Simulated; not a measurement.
# Sr2Au2O4, PBE: a self-consistent calculation at fixed positions

Program: an electronic-structure code (development build), plane waves with its own PAW datasets. The cell is a known structure type with other elements put in, then strained and with its atoms displaced. It was generated, and needn't be a real material.

## Input

Lengths are in Å, energies in eV and positions fractional. Keys for the starting density, mixing and convergence are left out.

```yaml
crystal:
  lattice:
    - [3.740138, 0.075794, 0.017879]
    - [1.696913, -8.615686, 0.069157]
    - [-0.019547, 0.028817, -4.161096]
  atoms:
    - { symbol: Sr, position: [0.322742, 0.341123, 0.743367] }
    - { symbol: Sr, position: [0.670819, 0.657725, 0.243327] }
    - { symbol: Au, position: [0.077124, 0.879657, 0.749162] }
    - { symbol: Au, position: [0.935931, 0.122359, 0.244203] }
    - { symbol: O, position: [0.941297, 0.115325, 0.752879] }
    - { symbol: O, position: [0.072797, 0.886342, 0.261922] }
    - { symbol: O, position: [0.16552, 0.637646, 0.743247] }
    - { symbol: O, position: [0.833299, 0.361289, 0.242703] }
kpoints:
  mp_grid: { grid: [5, 2, 4], shift: [0.5, 0.0, 0.0] }
magnetization:
  spin_polarized: false
scf:
  occupations: { method: cold, width: 0.0228 }
  lower_state_search: "off"
hamiltonian:
  pseudopotentials: { kind: paw }
  xc: pbe
basis:
  ecutwfc: 420
```

## Result

- Free energy: -35656.9051 eV per cell, -4457.1131 eV per atom (its zero depends on the PAW datasets)
- Energy extrapolated to zero smearing: -35656.9050 eV per cell
- Valence electrons: 82
- k-points at the start of the run: 22
- Spin: not polarised

Electrons near each atom are the smooth valence density's integral over a sphere (radii in Å: Sr 1.40, Au 1.40, O 0.95). The spheres may overlap, only waves up to 11 Å⁻¹ are summed, and the values aren't ionic charges.

| Atom | Electrons |
|---|---|
| Sr 1 | 8.02 |
| Sr 2 | 8.01 |
| Au 3 | 18.14 |
| Au 4 | 18.15 |
| O 5 | 5.69 |
| O 6 | 5.69 |
| O 7 | 5.58 |
| O 8 | 5.59 |

Long-wave Fourier components of the smooth valence density, as its integral over the cell times exp(-iG·r), in electrons:

| h k l | d, Å | Re | Im |
|---|---|---|---|
| 0 1 0 | 8.648 | 17.3 | -0.27 |
| 0 2 0 | 4.324 | -4.34 | -0.08 |
| 0 0 1 | 4.161 | 0.17 | 0.03 |
| 0 1 -1 | 3.770 | 10.5 | -0.73 |
| 0 1 1 | 3.729 | -10.3 | -0.51 |
| 1 0 0 | 3.684 | 33.2 | -1.50 |
| 1 1 0 | 3.623 | 32.4 | -1.78 |
| 1 -1 0 | 3.196 | 13.2 | -0.29 |
| 1 2 0 | 3.080 | 16.7 | -0.68 |
| 0 2 -1 | 3.019 | 14.1 | -1.05 |
| 0 2 1 | 2.977 | -13.9 | -0.63 |
| 0 3 0 | 2.883 | -3.45 | 0.53 |
| 1 0 -1 | 2.768 | -20.6 | 1.01 |
| 1 1 -1 | 2.750 | 19.5 | -0.90 |

This state isn't known to be the ground state.
